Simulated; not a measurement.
# Hf4Si4Pd4, a composed functional: a self-consistent calculation at fixed positions

Program: an electronic-structure code (development build), plane waves with its own PAW datasets. The cell is strained, with displaced atoms. It was generated, and needn't be a real material.

## Input

Lengths are in Å, energies in eV and positions fractional. Keys for the starting density, mixing and convergence are left out.

```yaml
crystal:
  lattice:
    - [6.714077, -0.030965, -0.045371]
    - [-0.018258, 3.95537, -0.069085]
    - [-0.052242, -0.134907, 7.549828]
  atoms:
    - { symbol: Hf, position: [0.044962, 0.261844, 0.181962] }
    - { symbol: Hf, position: [0.467967, 0.712111, 0.674431] }
    - { symbol: Hf, position: [0.530395, 0.248299, 0.324431] }
    - { symbol: Hf, position: [0.967374, 0.753476, 0.819328] }
    - { symbol: Si, position: [0.763178, 0.253933, 0.640424] }
    - { symbol: Si, position: [0.739246, 0.746973, 0.121018] }
    - { symbol: Si, position: [0.278583, 0.259771, 0.873143] }
    - { symbol: Si, position: [0.241906, 0.755841, 0.381791] }
    - { symbol: Pd, position: [0.151203, 0.258647, 0.555659] }
    - { symbol: Pd, position: [0.355443, 0.7582, 0.045882] }
    - { symbol: Pd, position: [0.652698, 0.245668, 0.946645] }
    - { symbol: Pd, position: [0.862712, 0.704686, 0.440443] }
kpoints:
  mp_grid: { grid: [3, 5, 3], shift: [0.0, 0.0, 0.5] }
magnetization:
  spin_polarized: false
scf:
  occupations: { method: fermi_dirac, width: 0.0599 }
  lower_state_search: "off"
hamiltonian:
  pseudopotentials: { kind: paw }
  xc:
    exchange: { pbe: { weight: 1.0, kappa: 0.536, mu: 0.1831 } }
    correlation: lyp
basis:
  ecutwfc: 420
```

## Result

- Free energy: -92872.0444 eV per cell, -7739.3370 eV per atom (its zero depends on the PAW datasets)
- Energy extrapolated to zero smearing: -92872.0300 eV per cell
- Valence electrons: 192
- k-points at the start of the run: 23
- Spin: not polarised

Electrons near each atom are the smooth valence density's integral over a sphere (radii in Å: Hf 1.40, Si 1.40, Pd 1.40). The spheres may overlap, only waves up to 11 Å⁻¹ are summed, and the values aren't ionic charges.

| Atom | Electrons |
|---|---|
| Hf 1 | 23.93 |
| Hf 2 | 24.02 |
| Hf 3 | 23.93 |
| Hf 4 | 23.96 |
| Si 5 | 3.73 |
| Si 6 | 3.71 |
| Si 7 | 3.79 |
| Si 8 | 3.78 |
| Pd 9 | 17.59 |
| Pd 10 | 17.58 |
| Pd 11 | 17.62 |
| Pd 12 | 17.52 |

Long-wave Fourier components of the smooth valence density, as the integral over the cell of the density times exp(-iG·r), in electrons:

| h k l | d, Å | Re | Im |
|---|---|---|---|
| 0 0 1 | 7.546 | -1.02 | 0.62 |
| 1 0 0 | 6.713 | -0.18 | -2.36 |
| 1 0 -1 | 5.051 | 3.34 | 1.50 |
| 1 0 1 | 4.981 | 0.94 | 0.43 |
| 0 1 0 | 3.953 | -9.36 | -1.04 |
| 0 0 2 | 3.773 | -6.78 | 1.62 |
| 0 1 -1 | 3.554 | 53.2 | 2.57 |
| 0 1 1 | 3.452 | -39.7 | -0.69 |
| 1 -1 0 | 3.421 | 0.87 | -2.14 |
| 1 1 0 | 3.392 | -1.10 | 0.06 |
| 2 0 0 | 3.357 | 47.9 | -0.81 |
| 1 0 -2 | 3.309 | 29.0 | -1.33 |
| 1 0 2 | 3.270 | -34.0 | 0.64 |
| 1 -1 1 | 3.144 | -27.9 | 6.62 |

This state isn't known to be the ground state.
